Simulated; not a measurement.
# EuCsP2, PBE +U: a self-consistent calculation at fixed positions

Program: an electronic-structure code (development build), plane waves with its own PAW datasets. The cell is a known structure type with other elements put in, then strained and with its atoms displaced. It was generated, and needn't be a real material.

## Input

Lengths are in Å, energies in eV and positions fractional. Keys for the starting density, mixing and convergence are left out.

```yaml
crystal:
  lattice:
    - [3.789331, -0.069924, -0.067158]
    - [-1.955222, 3.315734, 0.144219]
    - [-2.037248, 1.361389, 7.312122]
  atoms:
    - { symbol: Eu, position: [0.509616, 0.531688, 0.505351], spin: 7.0 }
    - { symbol: Cs, position: [0.012845, 0.007441, 0.001416] }
    - { symbol: P, position: [0.222464, 0.793718, 0.672935] }
    - { symbol: P, position: [0.829069, 0.219568, 0.35202] }
kpoints:
  mp_grid: { grid: [6, 6, 3], shift: [0.0, 0.0, 0.0] }
magnetization:
  spin_polarized: true
scf:
  occupations: { method: fermi_dirac, width: 0.0196 }
  lower_state_search: "off"
hamiltonian:
  pseudopotentials: { kind: paw }
  xc: pbe
  hubbard:
    projectors: all-electron-ortho-atomic
    sites: [{ species: Eu, l: f, u_eff: 6.83 }]
basis:
  ecutwfc: 420
```

## Result

- Free energy: -15945.2505 eV per cell, -3986.3126 eV per atom (its zero depends on the PAW datasets)
- Energy extrapolated to zero smearing: -15945.2494 eV per cell
- Valence electrons: 36
- k-points at the start of the run: 56
- Spin: collinear
- Total spin moment of the cell: about 6.6 μB

Electrons near each atom are the smooth valence density's integral over a sphere (radii in Å: Eu 1.40, Cs 1.40, P 1.39). The spheres may overlap, only waves up to 11 Å⁻¹ are summed, and the values aren't ionic charges. The spin moments are the program's own, from other spheres that don't overlap.

| Atom | Electrons | Spin moment, μB |
|---|---|---|
| Eu 1 | 15.69 | 6.36 |
| Cs 2 | 6.77 | 0.00 |
| P 3 | 4.72 | -0.03 |
| P 4 | 4.87 | -0.03 |

Eigenvalues of the Hubbard occupation matrices (spin up; spin down):

- Eu 1 4f: 0.87 0.94 0.94 0.97 0.98 0.98 0.99; 0.00 0.00 0.00 0.00 0.01 0.01 0.01

Long-wave Fourier components of the smooth valence density, as its integral over the cell times exp(-iG·r), in electrons:

| h k l | d, Å | Re | Im |
|---|---|---|---|
| 0 0 1 | 7.227 | -12.5 | 0.81 |
| 0 0 2 | 3.613 | 13.1 | -0.49 |
| 1 -1 -1 | 3.321 | -6.91 | -1.92 |
| 0 1 0 | 3.207 | -5.70 | 1.84 |
| 1 0 0 | 3.195 | -5.50 | 0.12 |
| 0 1 1 | 3.192 | 9.51 | -2.10 |
| 1 -1 0 | 3.128 | 9.98 | 1.69 |
| 1 0 -1 | 3.091 | 9.43 | -0.18 |
| 1 -1 -2 | 2.918 | 15.0 | 2.02 |
| 1 0 1 | 2.779 | 13.3 | -1.53 |
| 0 1 -1 | 2.725 | 13.2 | -1.46 |
| 0 1 2 | 2.698 | -4.10 | 1.75 |
| 1 0 -2 | 2.585 | -4.64 | -0.19 |
| 1 -1 1 | 2.565 | -4.15 | -1.43 |

This state isn't known to be the ground state.
